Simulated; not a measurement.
# Mo4Fe8, PBE: a self-consistent calculation at fixed positions

Program: an electronic-structure code (development build), plane waves with its own PAW datasets. The cell is strained, with displaced atoms. It was generated, and needn't be a real material.

## Input

Lengths are in Å, energies in eV and positions fractional. Keys for the starting density, mixing and convergence are left out.

```yaml
crystal:
  lattice:
    - [4.620206, -0.000999, -0.019867]
    - [-2.310968, 4.025896, 0.026653]
    - [-0.033016, 0.032084, 7.717581]
  atoms:
    - { symbol: Mo, position: [0.369907, 0.701291, 0.560838], spin: 2.0 }
    - { symbol: Mo, position: [0.691387, 0.347477, 0.067524], spin: 2.0 }
    - { symbol: Mo, position: [0.33289, 0.681759, 0.923535], spin: 2.0 }
    - { symbol: Mo, position: [0.663896, 0.353487, 0.419947], spin: 2.0 }
    - { symbol: Fe, position: [0.000762, 0.024329, 0.495905], spin: 4.0 }
    - { symbol: Fe, position: [0.01496, 0.002541, 0.005291], spin: 4.0 }
    - { symbol: Fe, position: [0.165971, 0.331276, 0.250591], spin: 4.0 }
    - { symbol: Fe, position: [0.822695, 0.165114, 0.769682], spin: 4.0 }
    - { symbol: Fe, position: [0.648614, 0.813509, 0.239785], spin: 4.0 }
    - { symbol: Fe, position: [0.824528, 0.696093, 0.747852], spin: 4.0 }
    - { symbol: Fe, position: [0.168428, 0.844458, 0.239528], spin: 4.0 }
    - { symbol: Fe, position: [0.354174, 0.173546, 0.765193], spin: 4.0 }
kpoints:
  mp_grid: { grid: [5, 5, 3], shift: [0.5, 0.5, 0.0] }
magnetization:
  spin_polarized: true
scf:
  occupations: { method: fermi_dirac }
hamiltonian:
  pseudopotentials: { kind: paw }
  xc: pbe
basis:
  ecutwfc: 420
```

## Result

- Free energy: -55667.3348 eV per cell, -4638.9446 eV per atom (its zero depends on the PAW datasets)
- Energy extrapolated to zero smearing: -55667.1079 eV per cell
- Valence electrons: 184
- k-points at the start of the run: 38
- Spin: collinear
- Total spin moment of the cell: about 4.9 μB

Electrons near each atom are the smooth valence density's integral over a sphere (radii in Å: Mo 1.40, Fe 1.40). The spheres may overlap, only waves up to 11 Å⁻¹ are summed, and the values aren't ionic charges. The spin moments are the program's own, from other spheres that don't overlap.

| Atom | Electrons | Spin moment, μB |
|---|---|---|
| Mo 1 | 12.74 | 0.00 |
| Mo 2 | 12.87 | -0.10 |
| Mo 3 | 12.86 | -0.12 |
| Mo 4 | 12.78 | -0.05 |
| Fe 5 | 16.34 | -0.99 |
| Fe 6 | 16.68 | 0.24 |
| Fe 7 | 16.62 | 0.88 |
| Fe 8 | 16.60 | 1.07 |
| Fe 9 | 16.57 | 1.03 |
| Fe 10 | 16.54 | 0.98 |
| Fe 11 | 16.62 | 0.96 |
| Fe 12 | 16.52 | 0.95 |

Long-wave Fourier components of the smooth valence density, as its integral over the cell times exp(-iG·r), in electrons:

| h k l | d, Å | Re | Im |
|---|---|---|---|
| 0 0 1 | 7.717 | 4.93 | -1.76 |
| 0 1 0 | 4.025 | 21.8 | 1.23 |
| 1 -1 0 | 4.008 | 21.3 | 0.64 |
| 1 0 0 | 4.006 | 14.9 | 1.48 |
| 0 0 2 | 3.859 | -27.1 | 3.98 |
| 0 1 1 | 3.581 | 8.85 | 2.99 |
| 1 -1 -1 | 3.574 | -9.40 | -1.73 |
| 1 0 -1 | 3.561 | 13.4 | 2.21 |
| 0 1 -1 | 3.557 | -5.68 | -4.03 |
| 1 0 1 | 3.551 | -8.21 | -3.82 |
| 1 -1 1 | 3.540 | 4.27 | -4.01 |
| 0 1 2 | 2.797 | 8.75 | -1.87 |
| 1 -1 -2 | 2.796 | 0.48 | 2.06 |
| 1 0 -2 | 2.784 | 4.53 | -0.37 |

This state isn't known to be the ground state.
